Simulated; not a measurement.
# Mn2Rh4Sn2, PBE: a self-consistent calculation at fixed positions

Program: an electronic-structure code (development build), plane waves with its own PAW datasets. The cell is strained, with displaced atoms. It was generated, and needn't be a real material.

## Input

Lengths are in Å, energies in eV and positions fractional. Keys for the starting density, mixing and convergence are left out.

```yaml
crystal:
  lattice:
    - [-3.051545, 0.066166, 3.209857]
    - [2.995544, -0.049333, 3.153856]
    - [-0.115499, 6.110594, 0.016833]
  atoms:
    - { symbol: Mn, position: [0.994182, 0.991299, 0.993734] }
    - { symbol: Mn, position: [0.507397, 0.477066, 0.494805] }
    - { symbol: Rh, position: [0.988435, 0.490577, 0.248155] }
    - { symbol: Rh, position: [0.510846, 0.020396, 0.744032] }
    - { symbol: Rh, position: [0.01626, 0.515145, 0.75415] }
    - { symbol: Rh, position: [0.518695, 0.03514, 0.241902] }
    - { symbol: Sn, position: [0.988665, 0.998029, 0.499729] }
    - { symbol: Sn, position: [0.519684, 0.501329, 0.999702] }
kpoints:
  mp_grid: { grid: [4, 4, 3], shift: [0.0, 0.0, 0.5] }
magnetization:
  spin_polarized: false
scf:
  occupations: { method: fermi_dirac, width: 0.0143 }
  lower_state_search: "off"
hamiltonian:
  pseudopotentials: { kind: paw }
  xc: pbe
basis:
  ecutwfc: 420
```

## Result

- Free energy: -45456.5232 eV per cell, -5682.0654 eV per atom (its zero depends on the PAW datasets)
- Energy extrapolated to zero smearing: -45456.5139 eV per cell
- Valence electrons: 126
- k-points at the start of the run: 26
- Spin: not polarised

Electrons near each atom are the smooth valence density's integral over a sphere (radii in Å: Mn 1.40, Rh 1.40, Sn 1.40). The spheres may overlap, only waves up to 11 Å⁻¹ are summed, and the values aren't ionic charges.

| Atom | Electrons |
|---|---|
| Mn 1 | 14.60 |
| Mn 2 | 14.62 |
| Rh 3 | 16.45 |
| Rh 4 | 16.46 |
| Rh 5 | 16.44 |
| Rh 6 | 16.48 |
| Sn 7 | 12.60 |
| Sn 8 | 12.64 |

Long-wave Fourier components of the smooth valence density, as its integral over the cell times exp(-iG·r), in electrons:

| h k l | d, Å | Re | Im |
|---|---|---|---|
| 0 0 1 | 6.107 | 0.77 | 0.10 |
| 1 0 0 | 4.421 | 0.08 | 5.24 |
| 0 1 0 | 4.343 | -0.24 | -5.10 |
| 1 0 1 | 3.636 | 7.35 | 1.08 |
| 0 1 -1 | 3.580 | 6.89 | 1.14 |
| 1 0 -1 | 3.530 | 1.94 | -0.29 |
| 0 1 1 | 3.500 | 0.83 | 3.18 |
| 1 1 0 | 3.181 | -5.32 | 8.35 |
| 0 0 2 | 3.054 | -5.93 | -0.04 |
| 1 -1 0 | 3.022 | -6.10 | -4.51 |
| 1 1 1 | 2.827 | -2.49 | -1.81 |
| 1 1 -1 | 2.816 | 1.43 | -1.38 |
| 1 -1 1 | 2.750 | -1.05 | 0.38 |
| 1 -1 -1 | 2.668 | 0.33 | 0.31 |

This state isn't known to be the ground state.
